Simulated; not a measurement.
# Sb2Mn2Eu, r2SCAN +U: a self-consistent calculation at fixed positions

Program: an electronic-structure code (development build), plane waves with its own PAW datasets. The cell is strained, with displaced atoms. It was generated, and needn't be a real material.

## Input

Lengths are in Å, energies in eV and positions fractional. Keys for the starting density, mixing and convergence are left out.

```yaml
crystal:
  lattice:
    - [4.595673, 0.043088, 0.000809]
    - [-2.260521, 3.853099, -0.013641]
    - [0.001356, -0.025618, 7.650906]
  atoms:
    - { symbol: Sb, position: [0.359622, 0.649186, 0.26429] }
    - { symbol: Sb, position: [0.674986, 0.333382, 0.7347] }
    - { symbol: Mn, position: [0.293607, 0.621638, 0.59994] }
    - { symbol: Mn, position: [0.673248, 0.374121, 0.381828] }
    - { symbol: Eu, position: [0.987688, 0.934668, 0.004489] }
kpoints:
  mp_grid: { grid: [5, 5, 3], shift: [0.5, 0.5, 0.5] }
magnetization:
  spin_polarized: true
scf:
  occupations: { method: cold, width: 0.0477 }
hamiltonian:
  pseudopotentials: { kind: paw }
  xc: r2scan
  hubbard:
    projectors: all-electron-ortho-atomic
    sites:
      - { species: Eu, l: f, u_eff: 7.12 }
      - { species: Mn, l: d, u_eff: 6.16 }
basis:
  ecutwfc: 500
```

## Result

- Free energy: -29586.7638 eV per cell, -5917.3528 eV per atom (its zero depends on the PAW datasets)
- Energy extrapolated to zero smearing: -29586.7638 eV per cell
- Valence electrons: 77
- k-points at the start of the run: 38
- Spin: collinear
- Total spin moment of the cell: about 7.0 μB

Electrons near each atom are the smooth valence density's integral over a sphere (radii in Å: Sb 1.40, Mn 1.40, Eu 1.40). The spheres may overlap, only waves up to 11 Å⁻¹ are summed, and the values aren't ionic charges. The spin moments are the program's own, from other spheres that don't overlap.

| Atom | Electrons | Spin moment, μB |
|---|---|---|
| Sb 1 | 13.47 | 0.00 |
| Sb 2 | 13.38 | -0.05 |
| Mn 3 | 13.94 | 4.51 |
| Mn 4 | 13.97 | -4.46 |
| Eu 5 | 14.85 | 6.95 |

Long-wave Fourier components of the smooth valence density, as its integral over the cell times exp(-iG·r), in electrons:

| h k l | d, Å | Re | Im |
|---|---|---|---|
| 0 0 1 | 7.651 | -8.86 | -1.65 |
| 1 0 0 | 3.986 | -8.68 | 1.34 |
| 1 -1 0 | 3.920 | -6.43 | -3.28 |
| 0 1 0 | 3.874 | -17.6 | 3.86 |
| 0 0 2 | 3.825 | -4.79 | -0.28 |
| 1 0 -1 | 3.539 | 22.2 | -1.17 |
| 1 0 1 | 3.530 | 14.6 | 5.37 |
| 1 -1 1 | 3.494 | 23.0 | -7.90 |
| 1 -1 -1 | 3.483 | 12.7 | 0.27 |
| 0 1 -1 | 3.466 | 16.3 | 2.89 |
| 0 1 1 | 3.447 | 30.1 | 5.27 |
| 1 0 -2 | 2.764 | 31.7 | 0.34 |
| 1 0 2 | 2.756 | 1.78 | -5.17 |
| 1 -1 2 | 2.743 | 27.7 | -0.72 |

This state isn't known to be the ground state.
